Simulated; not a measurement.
# Pu2, PBE: a self-consistent calculation at fixed positions

Program: an electronic-structure code (development build), plane waves with its own PAW datasets. The cell matches entry 9008481 of the Crystallography Open Database, at 1.023 times its volume per atom.

## Input

Lengths are in Å, energies in eV and positions fractional. Keys for the starting density, mixing and convergence are left out.

```yaml
crystal:
  lattice:
    - [0.0, 2.33616027, 2.33616027]
    - [4.67232055, 0.0, 4.67232055]
    - [2.33616027, 2.33616027, 0.0]
  atoms:
    - { symbol: Pu, position: [0.0, 0.0, 0.0] }
    - { symbol: Pu, position: [0.0, 0.5, 0.0] }
kpoints:
  mp_grid: { grid: [7, 4, 7], shift: [0.0, 0.0, 0.0] }
magnetization:
  spin_polarized: true
scf:
  occupations: { method: tetrahedron }
hamiltonian:
  pseudopotentials: { kind: paw }
  xc: pbe
basis:
  ecutwfc: 420
```

## Result

- Free energy: -30143.2861 eV per cell, -15071.6431 eV per atom (its zero depends on the PAW datasets)
- Valence electrons: 32
- k-points at the start of the run: 99 (the crystal's symmetry wasn't imposed)
- Spin: collinear
- Total spin moment of the cell: about 0.0 μB

Electrons near each atom are the smooth valence density's integral over a sphere (radii in Å: Pu 1.40). The spheres may overlap, only waves up to 11 Å⁻¹ are summed, and the values aren't ionic charges. The spin moments are the program's own, from other spheres that don't overlap.

| Atom | Electrons | Spin moment, μB |
|---|---|---|
| Pu 1 | 13.49 | -4.98 |
| Pu 2 | 13.49 | 4.98 |

Long-wave Fourier components of the smooth valence density, as the integral over the cell of the density times exp(-iG·r), in electrons:

| h k l | d, Å | Re | Im |
|---|---|---|---|
| 0 2 0 | 2.698 | 12.7 | 0.00 |
| 1 2 1 | 2.698 | 12.7 | 0.00 |
| 0 0 1 | 2.698 | 12.7 | 0.00 |
| 1 0 0 | 2.698 | 12.7 | 0.00 |
| 0 2 1 | 2.336 | 9.87 | 0.00 |
| 1 2 0 | 2.336 | 9.87 | 0.00 |
| 1 0 1 | 2.336 | 9.87 | 0.00 |
| 1 4 1 | 1.652 | 3.71 | 0.00 |
| 0 2 -1 | 1.652 | 3.71 | 0.00 |
| 1 -2 0 | 1.652 | 3.71 | 0.00 |
| 1 0 -1 | 1.652 | 3.73 | 0.00 |
| 1 2 2 | 1.652 | 3.73 | 0.00 |
| 2 2 1 | 1.652 | 3.73 | 0.00 |
| 0 4 1 | 1.409 | 1.44 | 0.00 |

This state isn't known to be the ground state. An open f shell has many self-consistent states, and a run often ends in a higher one.
